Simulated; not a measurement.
# Yb2N2Sb, r2SCAN +U: a self-consistent calculation at fixed positions

Program: an electronic-structure code (development build), plane waves with its own PAW datasets. The cell is a known structure type with other elements put in, at an estimated volume. It was generated, and needn't be a real material.

## Input

Lengths are in Å, energies in eV and positions fractional. Keys for the starting density, mixing and convergence are left out.

```yaml
crystal:
  lattice:
    - [0.0, 3.89101, 0.0]
    - [3.89101, 0.0, 0.0]
    - [1.945505, 1.945505, -6.157193]
  atoms:
    - { symbol: Yb, position: [0.344, 0.344, 0.312] }
    - { symbol: Yb, position: [0.656, 0.656, 0.688] }
    - { symbol: "N", position: [0.75, 0.25, 0.5] }
    - { symbol: "N", position: [0.25, 0.75, 0.5] }
    - { symbol: Sb, position: [0.0, 0.0, 0.0] }
kpoints:
  mp_grid: { grid: [5, 5, 3], shift: [0.0, 0.0, 0.5] }
magnetization:
  spin_polarized: true
scf:
  occupations: { method: fermi_dirac }
hamiltonian:
  pseudopotentials: { kind: paw }
  xc: r2scan
  hubbard:
    projectors: all-electron-ortho-atomic
    sites:
      - { species: Yb, l: f, u_eff: 6.19 }
      - { species: "N", l: p, u_eff: 0.0 }
    v: [{ species: [Yb, "N"], l: [f, p], v: 1.28, r_cut: 2.717 }]
basis:
  ecutwfc: 500
```

## Result

- Free energy: -34882.4686 eV per cell, -6976.4937 eV per atom (its zero depends on the PAW datasets)
- Energy extrapolated to zero smearing: -34882.4359 eV per cell
- Valence electrons: 73
- k-points at the start of the run: 24
- Spin: collinear
- Total spin moment of the cell: about -0.1 μB

Electrons near each atom are the smooth valence density's integral over a sphere (radii in Å: Yb 1.40, N 1.02, Sb 1.40). The spheres may overlap, only waves up to 11 Å⁻¹ are summed, and the values aren't ionic charges. The spin moments are the program's own, from other spheres that don't overlap.

| Atom | Electrons | Spin moment, μB |
|---|---|---|
| Yb 1 | 22.10 | -0.94 |
| Yb 2 | 22.10 | -0.94 |
| N 3 | 4.80 | 0.61 |
| N 4 | 4.80 | 0.61 |
| Sb 5 | 13.07 | 0.35 |

Long-wave Fourier components of the smooth valence density, as its integral over the cell times exp(-iG·r), in electrons:

| h k l | d, Å | Re | Im |
|---|---|---|---|
| 0 0 1 | 6.157 | -12.7 | 0.00 |
| 0 1 0 | 3.710 | -9.84 | 0.00 |
| 0 1 1 | 3.710 | -9.84 | 0.00 |
| 1 0 0 | 3.710 | -9.84 | 0.00 |
| 1 0 1 | 3.710 | -9.84 | 0.00 |
| 0 0 2 | 3.079 | -7.30 | 0.00 |
| 0 1 2 | 2.824 | 39.1 | 0.00 |
| 0 1 -1 | 2.824 | 39.1 | 0.00 |
| 1 0 2 | 2.824 | 39.1 | 0.00 |
| 1 0 -1 | 2.824 | 39.1 | 0.00 |
| 1 1 1 | 2.751 | 32.5 | 0.00 |
| 1 -1 0 | 2.751 | 32.5 | 0.00 |
| 1 1 0 | 2.512 | 2.33 | 0.00 |
| 1 1 2 | 2.512 | 2.33 | 0.00 |

This state isn't known to be the ground state.
